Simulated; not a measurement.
# O4Hg4, PBE: a self-consistent calculation at fixed positions

Program: an electronic-structure code (development build), plane waves with its own PAW datasets. The cell is disordered. It was generated, and needn't be a real material.

## Input

Lengths are in Å, energies in eV and positions fractional. Keys for the starting density, mixing and convergence are left out.

```yaml
crystal:
  lattice:
    - [4.877369, 0.139433, 0.378584]
    - [0.545247, 5.406255, 0.227756]
    - [-0.213752, -1.734786, 5.378987]
  atoms:
    - { symbol: O, position: [0.246985, 0.916485, 0.540231] }
    - { symbol: O, position: [0.277381, 0.158922, 0.309981] }
    - { symbol: O, position: [0.061024, 0.532041, 0.433435] }
    - { symbol: O, position: [0.383581, 0.215026, 0.801279] }
    - { symbol: Hg, position: [0.56095, 0.505345, 0.558123] }
    - { symbol: Hg, position: [0.30021, 0.678434, 0.080518] }
    - { symbol: Hg, position: [0.755862, 0.929888, 0.36871] }
    - { symbol: Hg, position: [0.889596, 0.150154, 0.90564] }
kpoints:
  mp_grid: { grid: [4, 4, 4], shift: [0.0, 0.0, 0.0] }
magnetization:
  spin_polarized: false
scf:
  occupations: { method: tetrahedron }
  lower_state_search: "off"
hamiltonian:
  pseudopotentials: { kind: paw }
  xc: pbe
basis:
  ecutwfc: 420
```

## Result

- Free energy: -57508.7631 eV per cell, -7188.5954 eV per atom (its zero depends on the PAW datasets)
- Valence electrons: 104
- k-points at the start of the run: 36
- Spin: not polarised

Electrons near each atom are the smooth valence density's integral over a sphere (radii in Å: O 0.95, Hg 1.40). The spheres may overlap, only waves up to 11 Å⁻¹ are summed, and the values aren't ionic charges.

| Atom | Electrons |
|---|---|
| O 1 | 5.29 |
| O 2 | 5.26 |
| O 3 | 5.29 |
| O 4 | 5.30 |
| Hg 5 | 18.37 |
| Hg 6 | 18.39 |
| Hg 7 | 18.42 |
| Hg 8 | 18.34 |

Long-wave Fourier components of the smooth valence density, as its integral over the cell times exp(-iG·r), in electrons:

| h k l | d, Å | Re | Im |
|---|---|---|---|
| 0 0 1 | 5.436 | -9.03 | -5.89 |
| 0 1 0 | 5.184 | 4.46 | 3.10 |
| 1 0 0 | 4.841 | -6.92 | 1.14 |
| 0 1 -1 | 4.405 | -12.8 | -0.74 |
| 1 1 0 | 3.824 | 26.2 | 5.40 |
| 1 0 1 | 3.739 | 8.29 | -13.5 |
| 1 0 -1 | 3.503 | 15.6 | -10.3 |
| 1 1 -1 | 3.377 | 4.70 | -13.3 |
| 0 1 1 | 3.323 | 22.0 | -11.0 |
| 1 -1 0 | 3.308 | 7.04 | 19.7 |
| 1 -1 1 | 3.151 | -9.34 | 22.1 |
| 1 1 1 | 2.926 | 25.1 | 9.38 |
| 0 1 -2 | 2.736 | -29.2 | -16.1 |
| 0 0 2 | 2.718 | 18.0 | 10.8 |

This state isn't known to be the ground state.
